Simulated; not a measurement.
# Er2Tb6, a composed functional: a self-consistent calculation at fixed positions

Program: an electronic-structure code (development build), plane waves with its own PAW datasets. The cell is a known structure type with other elements put in, at an estimated volume. It was generated, and needn't be a real material.

## Input

Lengths are in Å, energies in eV and positions fractional. Keys for the starting density, mixing and convergence are left out.

```yaml
crystal:
  lattice:
    - [6.00990207, 0.0, 0.0]
    - [0.0, 6.00990207, 0.0]
    - [0.0, 0.0, 6.00990207]
  atoms:
    - { symbol: Er, position: [0.0, 0.0, 0.0] }
    - { symbol: Er, position: [0.5, 0.5, 0.5] }
    - { symbol: Tb, position: [0.25, 0.0, 0.5] }
    - { symbol: Tb, position: [0.5, 0.75, 0.0] }
    - { symbol: Tb, position: [0.75, 0.0, 0.5] }
    - { symbol: Tb, position: [0.5, 0.25, 0.0] }
    - { symbol: Tb, position: [0.0, 0.5, 0.75] }
    - { symbol: Tb, position: [0.0, 0.5, 0.25] }
kpoints:
  mp_grid: { grid: [3, 3, 3], shift: [0.5, 0.5, 0.5] }
magnetization:
  spin_polarized: false
scf:
  occupations: { method: fermi_dirac }
  lower_state_search: "off"
hamiltonian:
  pseudopotentials: { kind: paw }
  xc:
    exchange: { pbe: { weight: 1.0, kappa: 1.156, mu: 0.2611 } }
    correlation: lda
basis:
  ecutwfc: 420
```

## Result

- Free energy: -84886.5613 eV per cell, -10610.8202 eV per atom (its zero depends on the PAW datasets)
- Energy extrapolated to zero smearing: -84883.9773 eV per cell
- Valence electrons: 158
- k-points at the start of the run: 4
- Spin: not polarised

Electrons near each atom are the smooth valence density's integral over a sphere (radii in Å: Er 1.40, Tb 1.40). The spheres may overlap, only waves up to 11 Å⁻¹ are summed, and the values aren't ionic charges.

| Atom | Electrons |
|---|---|
| Er 1 | 20.23 |
| Er 2 | 20.23 |
| Tb 3 | 17.10 |
| Tb 4 | 17.10 |
| Tb 5 | 17.10 |
| Tb 6 | 17.10 |
| Tb 7 | 17.10 |
| Tb 8 | 17.10 |

Long-wave Fourier components of the smooth valence density, as its integral over the cell times exp(-iG·r), in electrons:

| h k l | d, Å | Re | Im |
|---|---|---|---|
| 0 1 1 | 4.250 | 5.94 | 0.00 |
| 0 1 -1 | 4.250 | 5.94 | 0.00 |
| 1 0 1 | 4.250 | 5.94 | 0.00 |
| 1 0 -1 | 4.250 | 5.94 | 0.00 |
| 1 1 0 | 4.250 | 5.94 | 0.00 |
| 1 -1 0 | 4.250 | 5.94 | 0.00 |
| 0 0 2 | 3.005 | 52.7 | 0.00 |
| 0 2 0 | 3.005 | 52.7 | 0.00 |
| 2 0 0 | 3.005 | 52.7 | 0.00 |
| 0 1 2 | 2.688 | 42.6 | 0.00 |
| 0 1 -2 | 2.688 | 42.6 | 0.00 |
| 0 2 1 | 2.688 | -42.6 | 0.00 |
| 0 2 -1 | 2.688 | -42.6 | 0.00 |
| 1 0 2 | 2.688 | -42.6 | 0.00 |

A later search on this cell and these settings reached a state 154 meV per atom lower, so the state above isn't the ground state.
